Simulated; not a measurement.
# Co2GeO6Na7, a composed functional: a self-consistent calculation at fixed positions

Program: an electronic-structure code (development build), plane waves with its own PAW datasets. The cell is a known structure type with other elements put in, then strained and with its atoms displaced. It was generated, and needn't be a real material.

## Input

Lengths are in Å, energies in eV and positions fractional. Keys for the starting density, mixing and convergence are left out.

```yaml
crystal:
  lattice:
    - [-0.004296, 4.297298, 0.071709]
    - [5.492888, -2.153973, 0.056746]
    - [0.01398, -0.175829, -10.604525]
  atoms:
    - { symbol: Co, position: [0.585613, 0.166558, 0.765732] }
    - { symbol: Co, position: [0.421434, 0.839688, 0.241813] }
    - { symbol: Ge, position: [0.990475, 0.99885, 0.007947] }
    - { symbol: O, position: [0.689737, 0.362096, 0.613998] }
    - { symbol: O, position: [0.355674, 0.647735, 0.397588] }
    - { symbol: O, position: [0.323585, 0.621904, 0.112381] }
    - { symbol: O, position: [0.686531, 0.360746, 0.896592] }
    - { symbol: Na, position: [0.271938, 0.552215, 0.896818] }
    - { symbol: Na, position: [0.718903, 0.451286, 0.103696] }
    - { symbol: Na, position: [0.514246, 0.00807, 0.493883] }
    - { symbol: Na, position: [0.859409, 0.709774, 0.71735] }
    - { symbol: Na, position: [0.157578, 0.308336, 0.275944] }
    - { symbol: O, position: [0.425817, 0.843759, 0.729146] }
    - { symbol: O, position: [0.573315, 0.161782, 0.265798] }
    - { symbol: Na, position: [0.234894, 0.463811, 0.592016] }
    - { symbol: Na, position: [0.781042, 0.531118, 0.40645] }
kpoints:
  mp_grid: { grid: [5, 4, 2], shift: [0.0, 0.0, 0.0] }
magnetization:
  spin_polarized: false
scf:
  occupations: { method: methfessel_paxton, width: 0.019 }
  lower_state_search: "off"
hamiltonian:
  pseudopotentials: { kind: paw }
  xc:
    exchange: { pbe: { weight: 1.0, kappa: 0.562, mu: 0.1013 } }
    correlation: pbesol
basis:
  ecutwfc: 420
```

## Result

- Free energy: -28060.3175 eV per cell, -1753.7698 eV per atom (its zero depends on the PAW datasets)
- Energy extrapolated to zero smearing: -28060.3172 eV per cell
- Valence electrons: 147
- k-points at the start of the run: 22
- Spin: not polarised

Electrons near each atom are the smooth valence density's integral over a sphere (radii in Å: Co 1.39, Ge 1.40, O 0.95, Na 1.40). The spheres may overlap, only waves up to 11 Å⁻¹ are summed, and the values aren't ionic charges.

| Atom | Electrons |
|---|---|
| Co 1 | 17.44 |
| Co 2 | 17.29 |
| Ge 3 | 12.30 |
| O 4 | 5.58 |
| O 5 | 5.58 |
| O 6 | 5.54 |
| O 7 | 5.57 |
| Na 8 | 8.40 |
| Na 9 | 8.48 |
| Na 10 | 8.43 |
| Na 11 | 8.53 |
| Na 12 | 8.51 |
| O 13 | 5.58 |
| O 14 | 5.59 |
| Na 15 | 8.53 |
| Na 16 | 8.52 |

Long-wave Fourier components of the smooth valence density, as its integral over the cell times exp(-iG·r), in electrons:

| h k l | d, Å | Re | Im |
|---|---|---|---|
| 0 0 1 | 10.599 | 2.11 | -1.17 |
| 0 1 0 | 5.491 | -8.37 | -0.70 |
| 0 0 2 | 5.299 | -20.7 | -0.45 |
| 0 1 -1 | 4.907 | -5.13 | -0.95 |
| 0 1 1 | 4.845 | 16.8 | -1.31 |
| 1 -1 0 | 4.003 | -30.2 | 1.43 |
| 1 0 0 | 3.997 | -31.2 | 2.03 |
| 0 1 -2 | 3.843 | -12.5 | -0.56 |
| 1 0 -1 | 3.786 | 28.0 | -1.26 |
| 0 1 2 | 3.784 | -7.09 | 0.61 |
| 1 -1 -1 | 3.777 | -1.92 | 1.00 |
| 1 -1 1 | 3.714 | 27.9 | -1.68 |
| 1 0 1 | 3.696 | -2.38 | 1.68 |
| 0 0 3 | 3.533 | 5.49 | -1.38 |

This state isn't known to be the ground state.
